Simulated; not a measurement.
# Mo4Se8Ga, r2SCAN: a self-consistent calculation at fixed positions

Program: an electronic-structure code (development build), plane waves with its own PAW datasets. The cell matches entry 4003973 of the Crystallography Open Database, at 1.049 times its volume per atom.

## Input

Lengths are in Å, energies in eV and positions fractional. Keys for the starting density, mixing and convergence are left out.

```yaml
crystal:
  lattice:
    - [3.66764095, 2.11751523, 5.90777595]
    - [-3.66764095, 2.11751523, 5.90777595]
    - [0.0, -4.23503046, 5.90777595]
  atoms:
    - { symbol: Mo, position: [0.4017, 0.4017, 0.4017] }
    - { symbol: Mo, position: [0.3974, 0.8058, 0.3974] }
    - { symbol: Mo, position: [0.3974, 0.3974, 0.8058] }
    - { symbol: Mo, position: [0.8058, 0.3974, 0.3974] }
    - { symbol: Se, position: [0.6351, 0.6351, 0.6351] }
    - { symbol: Se, position: [0.6393, 0.0898, 0.6393] }
    - { symbol: Se, position: [0.6393, 0.6393, 0.0898] }
    - { symbol: Se, position: [0.0898, 0.6393, 0.6393] }
    - { symbol: Se, position: [0.1365, 0.1365, 0.1365] }
    - { symbol: Se, position: [0.1378, 0.5911, 0.1378] }
    - { symbol: Se, position: [0.1378, 0.1378, 0.5911] }
    - { symbol: Se, position: [0.5911, 0.1378, 0.1378] }
    - { symbol: Ga, position: [0.0, 0.0, 0.0] }
kpoints:
  mp_grid: { grid: [3, 3, 3], shift: [0.5, 0.5, 0.5] }
magnetization:
  spin_polarized: false
scf:
  occupations: { method: gaussian, width: 0.0109 }
  lower_state_search: "off"
hamiltonian:
  pseudopotentials: { kind: paw }
  xc: r2scan
basis:
  ecutwfc: 500
```

## Result

- Free energy: -67494.4813 eV per cell, -5191.8832 eV per atom (its zero depends on the PAW datasets)
- Energy extrapolated to zero smearing: -67494.4805 eV per cell
- Valence electrons: 197
- k-points at the start of the run: 6
- Spin: not polarised

Electrons near each atom are the smooth valence density's integral over a sphere (radii in Å: Mo 1.40, Se 1.40, Ga 1.40). The spheres may overlap, only waves up to 11 Å⁻¹ are summed, and the values aren't ionic charges.

| Atom | Electrons |
|---|---|
| Mo 1 | 12.64 |
| Mo 2 | 12.65 |
| Mo 3 | 12.65 |
| Mo 4 | 12.65 |
| Se 5 | 15.21 |
| Se 6 | 15.21 |
| Se 7 | 15.21 |
| Se 8 | 15.21 |
| Se 9 | 15.13 |
| Se 10 | 15.12 |
| Se 11 | 15.12 |
| Se 12 | 15.12 |
| Ga 13 | 12.12 |

Long-wave Fourier components of the smooth valence density, as its integral over the cell times exp(-iG·r), in electrons:

| h k l | d, Å | Re | Im |
|---|---|---|---|
| 0 0 1 | 5.980 | -12.8 | -9.72 |
| 0 1 0 | 5.980 | -12.8 | -9.72 |
| 1 0 0 | 5.980 | -12.8 | -9.72 |
| 1 1 1 | 5.908 | -14.3 | 10.1 |
| 1 0 1 | 5.163 | 8.85 | 0.07 |
| 0 1 1 | 5.163 | 8.85 | 0.07 |
| 1 1 0 | 5.163 | 8.85 | 0.07 |
| 0 1 -1 | 3.668 | 15.0 | 0.00 |
| 1 0 -1 | 3.668 | 15.0 | 0.00 |
| 1 -1 0 | 3.668 | 15.0 | 0.00 |
| 1 1 2 | 3.634 | 15.1 | -0.84 |
| 2 1 1 | 3.634 | 15.1 | -0.84 |
| 1 2 1 | 3.634 | 15.1 | -0.84 |
| 1 -1 1 | 3.127 | 15.8 | 10.9 |

This state isn't known to be the ground state.
